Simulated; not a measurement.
# Ag4Ca2, r2SCAN: a self-consistent calculation at fixed positions

Program: an electronic-structure code (development build), plane waves with its own PAW datasets. The cell is disordered. It was generated, and needn't be a real material.

## Input

Lengths are in Å, energies in eV and positions fractional. Keys for the starting density, mixing and convergence are left out.

```yaml
crystal:
  lattice:
    - [5.281904, -0.390208, -0.165008]
    - [1.30033, 5.475004, -0.795561]
    - [-0.316888, 0.260182, 5.36277]
  atoms:
    - { symbol: Ag, position: [0.556974, 0.396828, 0.927087] }
    - { symbol: Ag, position: [0.198999, 0.963115, 0.61449] }
    - { symbol: Ag, position: [0.021846, 0.258261, 0.222569] }
    - { symbol: Ag, position: [0.546787, 0.213164, 0.408533] }
    - { symbol: Ca, position: [0.733529, 0.695224, 0.518543] }
    - { symbol: Ca, position: [0.067344, 0.732373, 0.053935] }
kpoints:
  mp_grid: { grid: [4, 3, 4], shift: [0.0, 0.5, 0.5] }
magnetization:
  spin_polarized: false
scf:
  occupations: { method: methfessel_paxton, width: 0.0278 }
  lower_state_search: "off"
hamiltonian:
  pseudopotentials: { kind: paw }
  xc: r2scan
basis:
  ecutwfc: 500
```

## Result

- Free energy: -34058.3061 eV per cell, -5676.3843 eV per atom (its zero depends on the PAW datasets)
- Energy extrapolated to zero smearing: -34058.3060 eV per cell
- Valence electrons: 96
- k-points at the start of the run: 24
- Spin: not polarised

Electrons near each atom are the smooth valence density's integral over a sphere (radii in Å: Ag 1.40, Ca 1.40). The spheres may overlap, only waves up to 11 Å⁻¹ are summed, and the values aren't ionic charges.

| Atom | Electrons |
|---|---|
| Ag 1 | 17.99 |
| Ag 2 | 18.04 |
| Ag 3 | 18.08 |
| Ag 4 | 18.05 |
| Ca 5 | 8.41 |
| Ca 6 | 8.40 |

Long-wave Fourier components of the smooth valence density, as the integral over the cell of the density times exp(-iG·r), in electrons:

| h k l | d, Å | Re | Im |
|---|---|---|---|
| 0 1 0 | 5.584 | 2.31 | -23.8 |
| 0 0 1 | 5.332 | -9.09 | -8.75 |
| 1 0 0 | 5.214 | -3.43 | -2.85 |
| 1 1 0 | 4.140 | 16.6 | -4.80 |
| 0 1 -1 | 4.049 | -3.72 | -4.29 |
| 1 0 -1 | 3.881 | -0.81 | 14.0 |
| 0 1 1 | 3.689 | -41.0 | 2.08 |
| 1 0 1 | 3.591 | 9.99 | -9.29 |
| 1 -1 0 | 3.550 | 5.72 | -30.9 |
| 1 1 -1 | 3.499 | 10.2 | -5.08 |
| 1 1 1 | 3.081 | 13.7 | 16.8 |
| 1 -1 1 | 2.963 | 20.5 | 15.6 |
| 1 -1 -1 | 2.946 | -15.0 | 0.34 |
| 0 2 0 | 2.792 | -17.7 | 8.34 |

This state isn't known to be the ground state.
